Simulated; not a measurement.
# Tl4Zn2In8, PBE: a self-consistent calculation at fixed positions

Program: an electronic-structure code (development build), plane waves with its own PAW datasets. The cell is a known structure type with other elements put in, at an estimated volume. It was generated, and needn't be a real material.

## Input

Lengths are in Å, energies in eV and positions fractional. Keys for the starting density, mixing and convergence are left out.

```yaml
crystal:
  lattice:
    - [6.805901, 0.0, 0.0]
    - [0.0, 7.0813, 0.0]
    - [2.550645, 0.0, 7.873222]
  atoms:
    - { symbol: Tl, position: [0.25638, 0.52333, 0.43317] }
    - { symbol: Tl, position: [0.74362, 0.02333, 0.56683] }
    - { symbol: Zn, position: [0.7813, 0.4725, 0.7976] }
    - { symbol: Zn, position: [0.2187, 0.9725, 0.2024] }
    - { symbol: In, position: [0.0182, 0.2464, 0.2562] }
    - { symbol: In, position: [0.9818, 0.7464, 0.7438] }
    - { symbol: In, position: [0.035, 0.2356, 0.7275] }
    - { symbol: In, position: [0.965, 0.7356, 0.2725] }
    - { symbol: Tl, position: [0.2269, 0.5125, 0.94563] }
    - { symbol: Tl, position: [0.7731, 0.0125, 0.05437] }
    - { symbol: In, position: [0.5837, 0.4523, 0.6199] }
    - { symbol: In, position: [0.4163, 0.9523, 0.3801] }
    - { symbol: In, position: [0.5953, 0.4447, 0.0832] }
    - { symbol: In, position: [0.4047, 0.9447, 0.9168] }
kpoints:
  mp_grid: { grid: [3, 3, 3], shift: [0.0, 0.5, 0.0] }
magnetization:
  spin_polarized: false
scf:
  occupations: { method: cold, width: 0.0263 }
  lower_state_search: "off"
hamiltonian:
  pseudopotentials: { kind: paw }
  xc: pbe
basis:
  ecutwfc: 420
```

## Result

- Free energy: -97190.7096 eV per cell, -6942.1935 eV per atom (its zero depends on the PAW datasets)
- Energy extrapolated to zero smearing: -97190.7097 eV per cell
- Valence electrons: 180
- k-points at the start of the run: 10
- Spin: not polarised

Electrons near each atom are the smooth valence density's integral over a sphere (radii in Å: Tl 1.40, Zn 1.40, In 1.40). The spheres may overlap, only waves up to 11 Å⁻¹ are summed, and the values aren't ionic charges.

| Atom | Electrons |
|---|---|
| Tl 1 | 11.31 |
| Tl 2 | 11.31 |
| Zn 3 | 11.97 |
| Zn 4 | 11.97 |
| In 5 | 11.50 |
| In 6 | 11.50 |
| In 7 | 11.48 |
| In 8 | 11.48 |
| Tl 9 | 11.31 |
| Tl 10 | 11.31 |
| In 11 | 11.48 |
| In 12 | 11.48 |
| In 13 | 11.46 |
| In 14 | 11.46 |

Long-wave Fourier components of the smooth valence density, as its integral over the cell times exp(-iG·r), in electrons:

| h k l | d, Å | Re | Im |
|---|---|---|---|
| 0 0 1 | 7.873 | 6.29 | 0.00 |
| 1 0 0 | 6.475 | 12.9 | 0.00 |
| 1 0 1 | 5.987 | -21.8 | 0.00 |
| 0 1 1 | 5.265 | 4.54 | -20.8 |
| 0 1 -1 | 5.265 | -4.54 | 20.8 |
| 1 1 0 | 4.778 | 8.04 | -1.83 |
| 1 -1 0 | 4.778 | -8.04 | -1.83 |
| 1 1 1 | 4.572 | 0.94 | -7.53 |
| 1 -1 1 | 4.572 | -0.94 | -7.53 |
| 1 0 -1 | 4.382 | 18.7 | 0.00 |
| 1 0 2 | 3.947 | -15.1 | 0.00 |
| 0 0 2 | 3.937 | -16.2 | 0.00 |
| 1 1 -1 | 3.726 | 2.23 | -6.55 |
| 1 -1 -1 | 3.726 | -2.23 | -6.55 |

This state isn't known to be the ground state.
